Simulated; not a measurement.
# Hg4Bi8S16, PBE: a self-consistent calculation at fixed positions

Program: an electronic-structure code (development build), plane waves with its own PAW datasets. The cell is a slab in vacuum. It was generated, and needn't be a real material.

## Input

Lengths are in Å, energies in eV and positions fractional. Keys for the starting density, mixing and convergence are left out.

```yaml
crystal:
  lattice:
    - [7.629802, 0.0, 0.0]
    - [1.184092, -12.703531, 0.0]
    - [0.0, 0.0, 18.464443]
  atoms:
    - { symbol: Hg, position: [0.944072, 0.972908, 0.100216] }
    - { symbol: Hg, position: [0.789057, 0.933122, 0.305146] }
    - { symbol: Hg, position: [0.415684, 0.48324, 0.118061] }
    - { symbol: Hg, position: [0.28327, 0.437672, 0.321111] }
    - { symbol: Bi, position: [0.956435, 0.339212, 0.146955] }
    - { symbol: Bi, position: [0.817078, 0.310143, 0.345399] }
    - { symbol: Bi, position: [0.855053, 0.628313, 0.053111] }
    - { symbol: Bi, position: [0.754422, 0.58055, 0.256286] }
    - { symbol: Bi, position: [0.433919, 0.08767, 0.178345] }
    - { symbol: Bi, position: [0.345605, 0.06458, 0.392357] }
    - { symbol: Bi, position: [0.405684, 0.850628, 0.040836] }
    - { symbol: Bi, position: [0.278044, 0.819078, 0.235203] }
    - { symbol: S, position: [0.263956, 0.058997, 0.041876] }
    - { symbol: S, position: [0.156613, 0.009636, 0.240573] }
    - { symbol: S, position: [0.627107, 0.915209, 0.163474] }
    - { symbol: S, position: [0.421953, 0.85528, 0.399258] }
    - { symbol: S, position: [0.779344, 0.141053, 0.098478] }
    - { symbol: S, position: [0.644134, 0.095914, 0.318724] }
    - { symbol: S, position: [0.091689, 0.810618, 0.110098] }
    - { symbol: S, position: [0.962007, 0.763214, 0.311712] }
    - { symbol: S, position: [0.848661, 0.405636, 0.041858] }
    - { symbol: S, position: [0.652351, 0.356592, 0.247548] }
    - { symbol: S, position: [0.028373, 0.535356, 0.186496] }
    - { symbol: S, position: [0.932517, 0.493712, 0.392884] }
    - { symbol: S, position: [0.277873, 0.304677, 0.072642] }
    - { symbol: S, position: [0.163825, 0.262591, 0.282963] }
    - { symbol: S, position: [0.533836, 0.645322, 0.139423] }
    - { symbol: S, position: [0.410342, 0.60319, 0.337711] }
kpoints:
  mp_grid: { grid: [3, 2, 1], shift: [0.0, 0.0, 0.0] }
magnetization:
  spin_polarized: false
scf:
  occupations: { method: fermi_dirac }
  lower_state_search: "off"
hamiltonian:
  pseudopotentials: { kind: paw }
  xc: pbe
basis:
  ecutwfc: 420
```

## Result

- Free energy: -168856.4884 eV per cell, -6030.5889 eV per atom (its zero depends on the PAW datasets)
- Energy extrapolated to zero smearing: -168856.3677 eV per cell
- Valence electrons: 296
- k-points at the start of the run: 4
- Spin: not polarised

Electrons near each atom are the smooth valence density's integral over a sphere (radii in Å: Hg 1.40, Bi 1.40, S 1.32). The spheres may overlap, only waves up to 11 Å⁻¹ are summed, and the values aren't ionic charges.

| Atom | Electrons |
|---|---|
| Hg 1 | 18.71 |
| Hg 2 | 18.65 |
| Hg 3 | 18.49 |
| Hg 4 | 18.51 |
| Bi 5 | 12.87 |
| Bi 6 | 12.86 |
| Bi 7 | 12.56 |
| Bi 8 | 12.64 |
| Bi 9 | 12.62 |
| Bi 10 | 12.58 |
| Bi 11 | 12.59 |
| Bi 12 | 12.62 |
| S 13 | 5.07 |
| S 14 | 5.26 |
| S 15 | 5.21 |
| S 16 | 5.03 |
| S 17 | 5.17 |
| S 18 | 5.34 |
| S 19 | 5.36 |
| S 20 | 5.12 |
| S 21 | 5.36 |
| S 22 | 5.41 |
| S 23 | 5.27 |
| S 24 | 5.07 |
| S 25 | 5.03 |
| S 26 | 5.13 |
| S 27 | 5.25 |
| S 28 | 5.12 |

Long-wave Fourier components of the smooth valence density, as its integral over the cell times exp(-iG·r), in electrons:

| h k l | d, Å | Re | Im |
|---|---|---|---|
| 0 0 1 | 18.464 | 56.6 | -213 |
| 0 1 0 | 12.704 | 4.35 | 3.38 |
| 0 1 1 | 10.466 | -1.30 | 14.1 |
| 0 1 -1 | 10.466 | 2.09 | 14.2 |
| 0 0 2 | 9.232 | -52.4 | -34.2 |
| 1 0 0 | 7.597 | -0.53 | -2.74 |
| 0 1 2 | 7.468 | 17.0 | 4.73 |
| 0 1 -2 | 7.468 | -4.06 | 5.94 |
| 1 0 1 | 7.026 | 8.89 | 2.13 |
| 1 0 -1 | 7.026 | 7.56 | 0.83 |
| 1 1 0 | 6.804 | -7.78 | -11.8 |
| 1 1 1 | 6.384 | 13.0 | -8.36 |
| 1 1 -1 | 6.384 | 8.83 | -12.3 |
| 0 2 0 | 6.352 | 56.0 | 35.4 |

This state isn't known to be the ground state.
